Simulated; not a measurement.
# Li2F8P2Ni2, a composed functional: a self-consistent calculation at fixed positions

Program: an electronic-structure code (development build), plane waves with its own PAW datasets. The cell is a known structure type with other elements put in, at an estimated volume. It was generated, and needn't be a real material.

## Input

Lengths are in Å, energies in eV and positions fractional. Keys for the starting density, mixing and convergence are left out.

```yaml
crystal:
  lattice:
    - [2.838446, 4.305454, 0.0]
    - [2.838446, -4.305454, 0.0]
    - [0.0, 0.0, -6.488589]
  atoms:
    - { symbol: Li, position: [0.675, 0.325, 0.75] }
    - { symbol: Li, position: [0.325, 0.675, 0.25] }
    - { symbol: F, position: [0.246, 0.754, 0.956] }
    - { symbol: F, position: [0.754, 0.246, 0.456] }
    - { symbol: F, position: [0.754, 0.246, 0.044] }
    - { symbol: F, position: [0.246, 0.754, 0.544] }
    - { symbol: P, position: [0.3504, 0.6496, 0.75] }
    - { symbol: P, position: [0.6496, 0.3504, 0.25] }
    - { symbol: F, position: [0.693, 0.761, 0.75] }
    - { symbol: F, position: [0.307, 0.239, 0.25] }
    - { symbol: F, position: [0.761, 0.693, 0.25] }
    - { symbol: F, position: [0.239, 0.307, 0.75] }
    - { symbol: Ni, position: [0.0, 0.0, 0.0] }
    - { symbol: Ni, position: [0.0, 0.0, 0.5] }
kpoints:
  mp_grid: { grid: [4, 4, 3], shift: [0.0, 0.0, 0.5] }
magnetization:
  spin_polarized: false
scf:
  occupations: { method: gaussian, width: 0.2244 }
  lower_state_search: "off"
hamiltonian:
  pseudopotentials: { kind: paw }
  xc: { exchange: r2scan, correlation: pbe }
basis:
  ecutwfc: 500
```

## Result

- Free energy: -20080.5648 eV per cell, -1434.3261 eV per atom (its zero depends on the PAW datasets)
- Energy extrapolated to zero smearing: -20080.5364 eV per cell
- Valence electrons: 108
- k-points at the start of the run: 14
- Spin: not polarised

Electrons near each atom are the smooth valence density's integral over a sphere (radii in Å: Li 1.40, F 0.96, P 1.39, Ni 1.38). The spheres may overlap, only waves up to 11 Å⁻¹ are summed, and the values aren't ionic charges.

| Atom | Electrons |
|---|---|
| Li 1 | 2.85 |
| Li 2 | 2.85 |
| F 3 | 6.88 |
| F 4 | 6.88 |
| F 5 | 6.88 |
| F 6 | 6.88 |
| P 7 | 8.54 |
| P 8 | 8.54 |
| F 9 | 6.86 |
| F 10 | 6.86 |
| F 11 | 6.86 |
| F 12 | 6.86 |
| Ni 13 | 17.43 |
| Ni 14 | 17.43 |

Long-wave Fourier components of the smooth valence density, as its integral over the cell times exp(-iG·r), in electrons:

| h k l | d, Å | Re | Im |
|---|---|---|---|
| 0 1 0 | 4.740 | 23.5 | 0.00 |
| 1 0 0 | 4.740 | 23.5 | 0.00 |
| 1 -1 0 | 4.306 | 24.9 | 0.00 |
| 0 1 1 | 3.827 | -7.50 | 0.00 |
| 0 1 -1 | 3.827 | 7.50 | 0.00 |
| 1 0 1 | 3.827 | 7.50 | 0.00 |
| 1 0 -1 | 3.827 | -7.50 | 0.00 |
| 1 -1 1 | 3.587 | -10.3 | 0.00 |
| 1 -1 -1 | 3.587 | 10.3 | 0.00 |
| 0 0 2 | 3.244 | 17.8 | 0.00 |
| 1 1 0 | 2.838 | 33.8 | 0.00 |
| 0 1 2 | 2.677 | 32.2 | 0.00 |
| 0 1 -2 | 2.677 | 32.2 | 0.00 |
| 1 0 2 | 2.677 | 32.2 | 0.00 |

This state isn't known to be the ground state.
